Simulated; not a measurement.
# Nd4Si2O8, PBE: a self-consistent calculation at fixed positions

Program: an electronic-structure code (development build), plane waves with its own PAW datasets. The cell is a known structure type with other elements put in, then strained and with its atoms displaced. It was generated, and needn't be a real material.

## Input

Lengths are in Å, energies in eV and positions fractional. Keys for the starting density, mixing and convergence are left out.

```yaml
crystal:
  lattice:
    - [0.007837, 4.697029, 4.650912]
    - [4.619239, 0.010059, 4.648691]
    - [4.682088, 4.757656, -0.05279]
  atoms:
    - { symbol: Nd, position: [0.626911, 0.615856, 0.628203] }
    - { symbol: Nd, position: [0.117641, 0.63592, 0.621333] }
    - { symbol: Nd, position: [0.628478, 0.620766, 0.129943] }
    - { symbol: Nd, position: [0.619891, 0.125043, 0.625023] }
    - { symbol: Si, position: [0.997245, 0.000604, 0.999385] }
    - { symbol: Si, position: [0.250154, 0.253416, 0.251562] }
    - { symbol: O, position: [0.367295, 0.369352, 0.365985] }
    - { symbol: O, position: [0.355139, 0.881941, 0.876372] }
    - { symbol: O, position: [0.369968, 0.374347, 0.888932] }
    - { symbol: O, position: [0.88095, 0.354827, 0.882888] }
    - { symbol: O, position: [0.895597, 0.365754, 0.365797] }
    - { symbol: O, position: [0.877685, 0.885419, 0.890985] }
    - { symbol: O, position: [0.362774, 0.894171, 0.370987] }
    - { symbol: O, position: [0.885657, 0.868984, 0.36524] }
kpoints:
  mp_grid: { grid: [4, 4, 4], shift: [0.5, 0.0, 0.5] }
magnetization:
  spin_polarized: false
scf:
  occupations: { method: fermi_dirac }
  lower_state_search: "off"
hamiltonian:
  pseudopotentials: { kind: paw }
  xc: pbe
basis:
  ecutwfc: 420
```

## Result

- Free energy: -35143.3366 eV per cell, -2510.2383 eV per atom (its zero depends on the PAW datasets)
- Energy extrapolated to zero smearing: -35142.3535 eV per cell
- Valence electrons: 112
- k-points at the start of the run: 32
- Spin: not polarised

Electrons near each atom are the smooth valence density's integral over a sphere (radii in Å: Nd 1.40, Si 1.40, O 0.95). The spheres may overlap, only waves up to 11 Å⁻¹ are summed, and the values aren't ionic charges.

| Atom | Electrons |
|---|---|
| Nd 1 | 11.78 |
| Nd 2 | 11.78 |
| Nd 3 | 11.75 |
| Nd 4 | 11.76 |
| Si 5 | 3.85 |
| Si 6 | 3.81 |
| O 7 | 5.69 |
| O 8 | 5.67 |
| O 9 | 5.66 |
| O 10 | 5.68 |
| O 11 | 5.69 |
| O 12 | 5.70 |
| O 13 | 5.68 |
| O 14 | 5.67 |

Long-wave Fourier components of the smooth valence density, as its integral over the cell times exp(-iG·r), in electrons:

| h k l | d, Å | Re | Im |
|---|---|---|---|
| 0 0 1 | 5.473 | -11.3 | 10.7 |
| 1 1 1 | 5.392 | -10.6 | -10.4 |
| 1 0 0 | 5.380 | -10.2 | 11.0 |
| 0 1 0 | 5.376 | -11.2 | 10.9 |
| 1 0 1 | 4.722 | -0.27 | -0.06 |
| 1 1 0 | 4.676 | 0.66 | 0.12 |
| 0 1 1 | 4.646 | 0.01 | -0.02 |
| 0 1 -1 | 3.340 | 2.70 | -1.14 |
| 1 1 2 | 3.337 | 2.95 | 1.90 |
| 1 0 -1 | 3.315 | 2.75 | 1.02 |
| 2 1 1 | 3.305 | 2.84 | -0.54 |
| 1 -1 0 | 3.287 | 2.82 | -2.05 |
| 1 2 1 | 3.277 | 2.82 | -0.71 |
| 1 0 2 | 2.864 | 12.1 | 10.4 |

This state isn't known to be the ground state.
